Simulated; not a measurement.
# C2PH5, BLYP: a self-consistent calculation at fixed positions

Program: an electronic-structure code (development build), plane waves with its own PAW datasets. The system is an isolated atom, molecule or cluster in a periodic box.

## Input

Lengths are in Å, energies in eV and positions fractional. Keys for the starting density, mixing and convergence are left out.

```yaml
crystal:
  lattice:
    - [13.662658, 0.0, 0.0]
    - [0.0, 13.581213, 0.0]
    - [0.0, 0.0, 12.553537]
  atoms:
    - { symbol: C, position: [0.43010539, 0.425993492, 0.522553843] }
    - { symbol: P, position: [0.464635841, 0.528583987, 0.442530518] }
    - { symbol: C, position: [0.571363846, 0.556242164, 0.445606697] }
    - { symbol: H, position: [0.48274484, 0.372121211, 0.536564499] }
    - { symbol: H, position: [0.390653473, 0.439322226, 0.597415658] }
    - { symbol: H, position: [0.369902958, 0.372879087, 0.483834971] }
    - { symbol: H, position: [0.598315557, 0.627878789, 0.402584342] }
    - { symbol: H, position: [0.630097042, 0.521332687, 0.488189885] }
kpoints:
  mp_grid: { grid: [1, 1, 1], shift: [0.0, 0.0, 0.0] }
magnetization:
  spin_polarized: false
scf:
  occupations: { method: fermi_dirac }
  lower_state_search: "off"
hamiltonian:
  pseudopotentials: { kind: paw }
  xc: blyp
basis:
  ecutwfc: 420
```

## Result

- Free energy: -1341.8180 eV per cell, -167.7273 eV per atom (its zero depends on the PAW datasets)
- Energy extrapolated to zero smearing: -1341.8180 eV per cell
- Valence electrons: 18
- k-points at the start of the run: 1
- Spin: not polarised

Electrons near each atom are the smooth valence density's integral over a sphere (radii in Å: C 1.06, P 1.39, H 0.66). The spheres may overlap, only waves up to 11 Å⁻¹ are summed, and the values aren't ionic charges.

| Atom | Electrons |
|---|---|
| C 1 | 4.52 |
| P 2 | 5.63 |
| C 3 | 4.50 |
| H 4 | 0.94 |
| H 5 | 0.85 |
| H 6 | 0.76 |
| H 7 | 0.77 |
| H 8 | 0.88 |

Long-wave Fourier components of the smooth valence density, as the integral over the cell of the density times exp(-iG·r), in electrons:

| h k l | d, Å | Re | Im |
|---|---|---|---|
| 1 0 0 | 13.663 | -15.5 | -1.22 |
| 0 1 0 | 13.581 | -15.7 | -0.39 |
| 0 0 1 | 12.553 | -16.3 | -2.45 |
| 1 1 0 | 9.632 | 11.3 | 1.23 |
| 1 -1 0 | 9.632 | 16.0 | 0.67 |
| 1 0 1 | 9.244 | 15.2 | 3.32 |
| 1 0 -1 | 9.244 | 13.1 | -1.03 |
| 0 1 1 | 9.219 | 15.9 | 2.78 |
| 0 1 -1 | 9.219 | 12.6 | -1.65 |
| 1 1 1 | 7.642 | -12.5 | -3.18 |
| 1 1 -1 | 7.642 | -7.93 | 0.56 |
| 1 -1 1 | 7.642 | -14.0 | -2.55 |
| 1 -1 -1 | 7.642 | -15.1 | 1.67 |
| 2 0 0 | 6.831 | 9.54 | 2.00 |

This state isn't known to be the ground state.
